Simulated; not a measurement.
# ReLuBa2O6, LDA +U with spin-orbit coupling: a self-consistent calculation at fixed positions

Program: an electronic-structure code (development build), plane waves with its own PAW datasets. The cell is a known structure type with other elements put in, at an estimated volume. It was generated, and needn't be a real material.

## Input

Lengths are in Å, energies in eV and positions fractional. Keys for the starting density, mixing and convergence are left out.

```yaml
crystal:
  lattice:
    - [0.0, 4.18886563, 4.18886563]
    - [4.18886563, 0.0, 4.18886563]
    - [4.18886563, 4.18886563, 0.0]
  atoms:
    - { symbol: Re, position: [0.0, 0.0, 0.0] }
    - { symbol: Lu, position: [0.5, 0.5, 0.5] }
    - { symbol: Ba, position: [0.25, 0.25, 0.25] }
    - { symbol: Ba, position: [0.75, 0.75, 0.75] }
    - { symbol: O, position: [0.762600928, 0.237399072, 0.237399072] }
    - { symbol: O, position: [0.237399072, 0.762600928, 0.762600928] }
    - { symbol: O, position: [0.237399072, 0.762600928, 0.237399072] }
    - { symbol: O, position: [0.762600928, 0.237399072, 0.762600928] }
    - { symbol: O, position: [0.237399072, 0.237399072, 0.762600928] }
    - { symbol: O, position: [0.762600928, 0.762600928, 0.237399072] }
kpoints:
  mp_grid: { grid: [4, 4, 4], shift: [0.0, 0.0, 0.0] }
magnetization:
  noncollinear: true
  spin_orbit: true
scf:
  occupations: { method: fermi_dirac, width: 0.0916 }
hamiltonian:
  pseudopotentials: { kind: paw_fr }
  xc: lda
  hubbard:
    projectors: all-electron-ortho-atomic
    sites: [{ species: Re, l: d, u: 2.37, j: 0.55 }]
basis:
  ecutwfc: 420
```

## Result

- Free energy: -40053.2934 eV per cell, -4005.3293 eV per atom (its zero depends on the PAW datasets)
- Energy extrapolated to zero smearing: -40053.2294 eV per cell
- Valence electrons: 96
- k-points at the start of the run: 8
- Spin: spinor wavefunctions, with every site's spin moment under 0.01 μB

Electrons near each atom are the smooth valence density's integral over a sphere (radii in Å: Re 1.40, Lu 1.40, Ba 1.40, O 0.95). The spheres may overlap, only waves up to 11 Å⁻¹ are summed, and the values aren't ionic charges.

| Atom | Electrons |
|---|---|
| Re 1 | 14.21 |
| Lu 2 | 23.27 |
| Ba 3 | 7.34 |
| Ba 4 | 7.34 |
| O 5 | 5.67 |
| O 6 | 5.67 |
| O 7 | 5.67 |
| O 8 | 5.67 |
| O 9 | 5.67 |
| O 10 | 5.67 |

Eigenvalues of the Hubbard occupation matrices (spin and orbital together):

- Re 1 5d: 0.35 0.35 0.39 0.39 0.39 0.39 0.68 0.68 0.68 0.68

Long-wave Fourier components of the smooth valence density, as its integral over the cell times exp(-iG·r), in electrons:

| h k l | d, Å | Re | Im |
|---|---|---|---|
| 0 0 1 | 4.837 | -7.09 | 0.00 |
| 0 1 0 | 4.837 | -7.09 | 0.00 |
| 1 0 0 | 4.837 | -7.09 | 0.00 |
| 1 1 1 | 4.837 | -7.09 | 0.00 |
| 0 1 1 | 4.189 | 30.3 | 0.00 |
| 1 0 1 | 4.189 | 30.3 | 0.00 |
| 1 1 0 | 4.189 | 30.3 | 0.00 |
| 0 1 -1 | 2.962 | 23.0 | 0.00 |
| 1 0 -1 | 2.962 | 23.0 | 0.00 |
| 1 1 2 | 2.962 | 23.0 | 0.00 |
| 1 2 1 | 2.962 | 23.0 | 0.00 |
| 1 -1 0 | 2.962 | 23.0 | 0.00 |
| 2 1 1 | 2.962 | 23.0 | 0.00 |
| 0 1 2 | 2.526 | -9.45 | 0.00 |

A later search on this cell and these settings reached a state 22 meV per atom lower, so the state above isn't the ground state.
